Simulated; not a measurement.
# Pt4Cd4Sr4, a composed functional: a self-consistent calculation at fixed positions

Program: an electronic-structure code (development build), plane waves with its own PAW datasets. The cell is strained, with displaced atoms. It was generated, and needn't be a real material.

## Input

Lengths are in Å, energies in eV and positions fractional. Keys for the starting density, mixing and convergence are left out.

```yaml
crystal:
  lattice:
    - [7.578717, -0.000851, 0.012533]
    - [-0.000503, 4.487553, -0.011607]
    - [0.014293, -0.022394, 8.635758]
  atoms:
    - { symbol: Pt, position: [0.33337, 0.220044, 0.415999] }
    - { symbol: Pt, position: [0.224964, 0.786872, 0.907193] }
    - { symbol: Pt, position: [0.755002, 0.302256, 0.148454] }
    - { symbol: Pt, position: [0.742384, 0.745402, 0.59809] }
    - { symbol: Cd, position: [0.157854, 0.263155, 0.059051] }
    - { symbol: Cd, position: [0.355976, 0.716167, 0.580225] }
    - { symbol: Cd, position: [0.66025, 0.206142, 0.415074] }
    - { symbol: Cd, position: [0.87894, 0.752448, 0.945393] }
    - { symbol: Sr, position: [0.983819, 0.24889, 0.676052] }
    - { symbol: Sr, position: [0.457229, 0.742691, 0.210078] }
    - { symbol: Sr, position: [0.543499, 0.238063, 0.806408] }
    - { symbol: Sr, position: [0.938758, 0.711102, 0.313734] }
kpoints:
  mp_grid: { grid: [3, 4, 2], shift: [0.5, 0.5, 0.5] }
magnetization:
  spin_polarized: false
scf:
  occupations: { method: fermi_dirac }
  lower_state_search: "off"
hamiltonian:
  pseudopotentials: { kind: paw }
  xc: { exchange: r2scan, correlation: pbe }
basis:
  ecutwfc: 500
```

## Result

- Free energy: -97435.3986 eV per cell, -8119.6165 eV per atom (its zero depends on the PAW datasets)
- Energy extrapolated to zero smearing: -97435.3399 eV per cell
- Valence electrons: 192
- k-points at the start of the run: 12
- Spin: not polarised

Electrons near each atom are the smooth valence density's integral over a sphere (radii in Å: Pt 1.40, Cd 1.40, Sr 1.40). The spheres may overlap, only waves up to 11 Å⁻¹ are summed, and the values aren't ionic charges.

| Atom | Electrons |
|---|---|
| Pt 1 | 17.11 |
| Pt 2 | 17.04 |
| Pt 3 | 17.13 |
| Pt 4 | 17.08 |
| Cd 5 | 18.83 |
| Cd 6 | 18.85 |
| Cd 7 | 19.17 |
| Cd 8 | 18.80 |
| Sr 9 | 8.09 |
| Sr 10 | 8.12 |
| Sr 11 | 8.03 |
| Sr 12 | 8.18 |

Long-wave Fourier components of the smooth valence density, as its integral over the cell times exp(-iG·r), in electrons:

| h k l | d, Å | Re | Im |
|---|---|---|---|
| 0 0 1 | 8.636 | -3.79 | -4.54 |
| 1 0 0 | 7.579 | -3.82 | 4.85 |
| 1 0 1 | 5.705 | 46.0 | -3.59 |
| 1 0 -1 | 5.687 | 29.7 | -14.3 |
| 0 1 0 | 4.487 | -0.55 | 0.82 |
| 0 0 2 | 4.318 | 35.0 | -1.27 |
| 0 1 -1 | 3.990 | 32.7 | 0.81 |
| 0 1 1 | 3.974 | -38.7 | 6.05 |
| 1 -1 0 | 3.862 | -6.30 | -11.2 |
| 1 1 0 | 3.861 | 0.14 | 5.52 |
| 2 0 0 | 3.789 | -41.0 | 14.5 |
| 1 0 2 | 3.757 | 11.7 | -16.4 |
| 1 0 -2 | 3.746 | -1.73 | -10.1 |
| 1 -1 1 | 3.533 | -0.16 | -2.01 |

This state isn't known to be the ground state.
